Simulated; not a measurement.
# YbLu4Ga8, PBE: a self-consistent calculation at fixed positions

Program: an electronic-structure code (development build), plane waves with its own PAW datasets. The cell is disordered. It was generated, and needn't be a real material.

## Input

Lengths are in Å, energies in eV and positions fractional. Keys for the starting density, mixing and convergence are left out.

```yaml
crystal:
  lattice:
    - [5.691114, -1.68206, -1.262709]
    - [-1.210189, 6.50237, -0.533201]
    - [-0.007475, 0.145127, 6.765036]
  atoms:
    - { symbol: Yb, position: [0.684669, 0.575267, 0.7763] }
    - { symbol: Lu, position: [0.064726, 0.87562, 0.175556] }
    - { symbol: Lu, position: [0.439901, 0.809865, 0.509009] }
    - { symbol: Lu, position: [0.601379, 0.265277, 0.092025] }
    - { symbol: Lu, position: [0.251623, 0.485085, 0.977437] }
    - { symbol: Ga, position: [0.918165, 0.86748, 0.537968] }
    - { symbol: Ga, position: [0.854153, 0.090188, 0.801274] }
    - { symbol: Ga, position: [0.032173, 0.551909, 0.612945] }
    - { symbol: Ga, position: [0.775565, 0.193538, 0.463173] }
    - { symbol: Ga, position: [0.079775, 0.407396, 0.310775] }
    - { symbol: Ga, position: [0.628749, 0.885525, 0.181164] }
    - { symbol: Ga, position: [0.206013, 0.249517, 0.614448] }
    - { symbol: Ga, position: [0.294739, 0.871422, 0.849609] }
kpoints:
  mp_grid: { grid: [4, 3, 3], shift: [0.5, 0.5, 0.5] }
magnetization:
  spin_polarized: false
scf:
  occupations: { method: fermi_dirac }
  lower_state_search: "off"
hamiltonian:
  pseudopotentials: { kind: paw }
  xc: pbe
basis:
  ecutwfc: 420
```

## Result

- Free energy: -102983.4910 eV per cell, -7921.8070 eV per atom (its zero depends on the PAW datasets)
- Energy extrapolated to zero smearing: -102983.3443 eV per cell
- Valence electrons: 228
- k-points at the start of the run: 18
- Spin: not polarised

Electrons near each atom are the smooth valence density's integral over a sphere (radii in Å: Yb 1.40, Lu 1.40, Ga 1.40). The spheres may overlap, only waves up to 11 Å⁻¹ are summed, and the values aren't ionic charges.

| Atom | Electrons |
|---|---|
| Yb 1 | 22.36 |
| Lu 2 | 22.97 |
| Lu 3 | 23.42 |
| Lu 4 | 23.14 |
| Lu 5 | 23.29 |
| Ga 6 | 12.56 |
| Ga 7 | 12.37 |
| Ga 8 | 12.89 |
| Ga 9 | 12.88 |
| Ga 10 | 12.61 |
| Ga 11 | 12.46 |
| Ga 12 | 12.50 |
| Ga 13 | 12.49 |

Long-wave Fourier components of the smooth valence density, as its integral over the cell times exp(-iG·r), in electrons:

| h k l | d, Å | Re | Im |
|---|---|---|---|
| 0 0 1 | 6.511 | 2.90 | 8.06 |
| 0 1 0 | 5.915 | -1.59 | 15.1 |
| 1 -1 0 | 5.304 | -14.0 | 16.8 |
| 1 0 0 | 5.291 | 5.55 | -1.88 |
| 0 1 -1 | 4.805 | -7.87 | 7.30 |
| 1 0 -1 | 4.775 | -12.2 | -3.32 |
| 1 -1 -1 | 4.363 | 13.6 | -37.7 |
| 0 1 1 | 4.048 | -21.2 | -35.2 |
| 1 -1 1 | 3.901 | 4.45 | -5.24 |
| 1 0 1 | 3.658 | -16.7 | -10.9 |
| 1 1 -1 | 3.291 | -5.94 | 37.7 |
| 1 -2 0 | 3.288 | -9.17 | -14.2 |
| 1 1 0 | 3.278 | 14.9 | 11.2 |
| 0 0 2 | 3.256 | 11.5 | -27.1 |

This state isn't known to be the ground state.
